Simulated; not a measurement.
# La2O6Mn, revPBE: a self-consistent calculation at fixed positions

Program: an electronic-structure code (development build), plane waves with its own PAW datasets. The cell is a crystal's, with a point defect. It was generated, and needn't be a real material.

## Input

Lengths are in Å, energies in eV and positions fractional. Keys for the starting density, mixing and convergence are left out.

```yaml
crystal:
  lattice:
    - [2.697342, 1.556746, 4.346766]
    - [-2.714134, 1.494656, 4.379447]
    - [-0.062167, -3.179584, 4.409053]
  atoms:
    - { symbol: La, position: [0.25559, 0.221265, 0.266402] }
    - { symbol: La, position: [0.747842, 0.726321, 0.747558] }
    - { symbol: O, position: [0.708162, 0.773899, 0.238365] }
    - { symbol: O, position: [0.258442, 0.723504, 0.766074] }
    - { symbol: O, position: [0.802851, 0.234705, 0.725604] }
    - { symbol: O, position: [0.280122, 0.252377, 0.727676] }
    - { symbol: O, position: [0.775954, 0.295234, 0.182499] }
    - { symbol: O, position: [0.21767, 0.761863, 0.289988] }
    - { symbol: Mn, position: [0.99045, 0.00049, 0.013002] }
kpoints:
  mp_grid: { grid: [4, 4, 4], shift: [0.0, 0.5, 0.0] }
magnetization:
  spin_polarized: false
scf:
  occupations: { method: fermi_dirac }
  lower_state_search: "off"
hamiltonian:
  pseudopotentials: { kind: paw }
  xc: revpbe
total_charge: -1
basis:
  ecutwfc: 420
```

## Result

- Free energy: -19822.0454 eV per cell, -2202.4495 eV per atom (its zero depends on the PAW datasets)
- Energy extrapolated to zero smearing: -19821.8998 eV per cell
- Valence electrons: 74
- k-points at the start of the run: 32
- Spin: not polarised

Electrons near each atom are the smooth valence density's integral over a sphere (radii in Å: La 1.40, O 0.95, Mn 1.40). The spheres may overlap, only waves up to 11 Å⁻¹ are summed, and the values aren't ionic charges.

| Atom | Electrons |
|---|---|
| La 1 | 8.25 |
| La 2 | 8.27 |
| O 3 | 5.64 |
| O 4 | 5.62 |
| O 5 | 5.69 |
| O 6 | 5.59 |
| O 7 | 5.71 |
| O 8 | 5.64 |
| Mn 9 | 16.00 |

Long-wave Fourier components of the smooth valence density, as its integral over the cell times exp(-iG·r), in electrons:

| h k l | d, Å | Re | Im |
|---|---|---|---|
| 0 0 1 | 4.456 | 11.7 | -0.37 |
| 1 0 0 | 4.428 | 12.9 | 0.34 |
| 0 1 0 | 4.379 | 11.6 | 0.10 |
| 1 1 1 | 4.378 | 11.3 | -0.26 |
| 0 1 1 | 3.878 | 10.1 | -3.55 |
| 1 0 1 | 3.791 | 10.2 | 3.44 |
| 1 1 0 | 3.789 | 10.0 | -2.78 |
| 1 0 -1 | 2.740 | 8.08 | 4.20 |
| 1 1 2 | 2.717 | 8.35 | 0.79 |
| 1 -1 0 | 2.705 | 8.03 | 1.36 |
| 0 1 -1 | 2.687 | 6.72 | 1.60 |
| 1 2 1 | 2.682 | 7.73 | 1.47 |
| 2 1 1 | 2.673 | 8.54 | 0.60 |
| 0 1 2 | 2.347 | 2.40 | -1.83 |

This state isn't known to be the ground state.
